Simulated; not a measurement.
# C2OH6, PBE: a self-consistent calculation at fixed positions

Program: an electronic-structure code (development build), plane waves with its own PAW datasets. The system is an isolated atom, molecule or cluster in a periodic box.

## Input

Lengths are in Å, energies in eV and positions fractional. Keys for the starting density, mixing and convergence are left out.

```yaml
crystal:
  lattice:
    - [11.439757, 0.0, 0.0]
    - [0.0, 10.14336, 0.0]
    - [0.0, 0.0, 9.47017]
  atoms:
    - { symbol: C, position: [0.602034552, 0.436098808, 0.516823016] }
    - { symbol: O, position: [0.495947244, 0.450140526, 0.593563157] }
    - { symbol: C, position: [0.419507727, 0.52366132, 0.506787882] }
    - { symbol: H, position: [0.58912674, 0.389485933, 0.416844787] }
    - { symbol: H, position: [0.663539525, 0.379462624, 0.579241761] }
    - { symbol: H, position: [0.64204179, 0.530861816, 0.493783171] }
    - { symbol: H, position: [0.454204785, 0.620537376, 0.486851094] }
    - { symbol: H, position: [0.336460475, 0.532853885, 0.560988718] }
    - { symbol: H, position: [0.405313019, 0.470604804, 0.406436843] }
kpoints:
  mp_grid: { grid: [1, 1, 1], shift: [0.0, 0.0, 0.0] }
magnetization:
  spin_polarized: false
scf:
  occupations: { method: gaussian, width: 0.0434 }
  lower_state_search: "off"
hamiltonian:
  pseudopotentials: { kind: paw }
  xc: pbe
basis:
  ecutwfc: 420
```

## Result

- Free energy: -1164.6705 eV per cell, -129.4078 eV per atom (its zero depends on the PAW datasets)
- Energy extrapolated to zero smearing: -1164.6705 eV per cell
- Valence electrons: 20
- k-points at the start of the run: 1
- Spin: not polarised

Electrons near each atom are the smooth valence density's integral over a sphere (radii in Å: C 1.06, O 0.95, H 0.66). The spheres may overlap, only waves up to 11 Å⁻¹ are summed, and the values aren't ionic charges.

| Atom | Electrons |
|---|---|
| C 1 | 4.80 |
| O 2 | 5.96 |
| C 3 | 4.80 |
| H 4 | 0.92 |
| H 5 | 0.89 |
| H 6 | 0.89 |
| H 7 | 0.90 |
| H 8 | 0.89 |
| H 9 | 0.87 |

Long-wave Fourier components of the smooth valence density, as its integral over the cell times exp(-iG·r), in electrons:

| h k l | d, Å | Re | Im |
|---|---|---|---|
| 1 0 0 | 11.440 | -16.5 | 0.71 |
| 0 1 0 | 10.143 | -17.8 | -3.18 |
| 0 0 1 | 9.470 | -17.6 | 3.59 |
| 1 1 0 | 7.590 | 16.8 | 2.33 |
| 1 -1 0 | 7.590 | 12.7 | -2.94 |
| 1 0 1 | 7.295 | 14.3 | -3.90 |
| 1 0 -1 | 7.295 | 14.6 | 2.54 |
| 0 1 1 | 6.922 | 16.7 | -0.71 |
| 0 1 -1 | 6.922 | 14.6 | 5.85 |
| 1 1 1 | 5.922 | -15.5 | 1.42 |
| 1 1 -1 | 5.922 | -13.9 | -5.00 |
| 1 -1 1 | 5.922 | -9.98 | 5.17 |
| 1 -1 -1 | 5.922 | -12.1 | -0.30 |
| 2 0 0 | 5.720 | 8.85 | -0.42 |

This state isn't known to be the ground state.
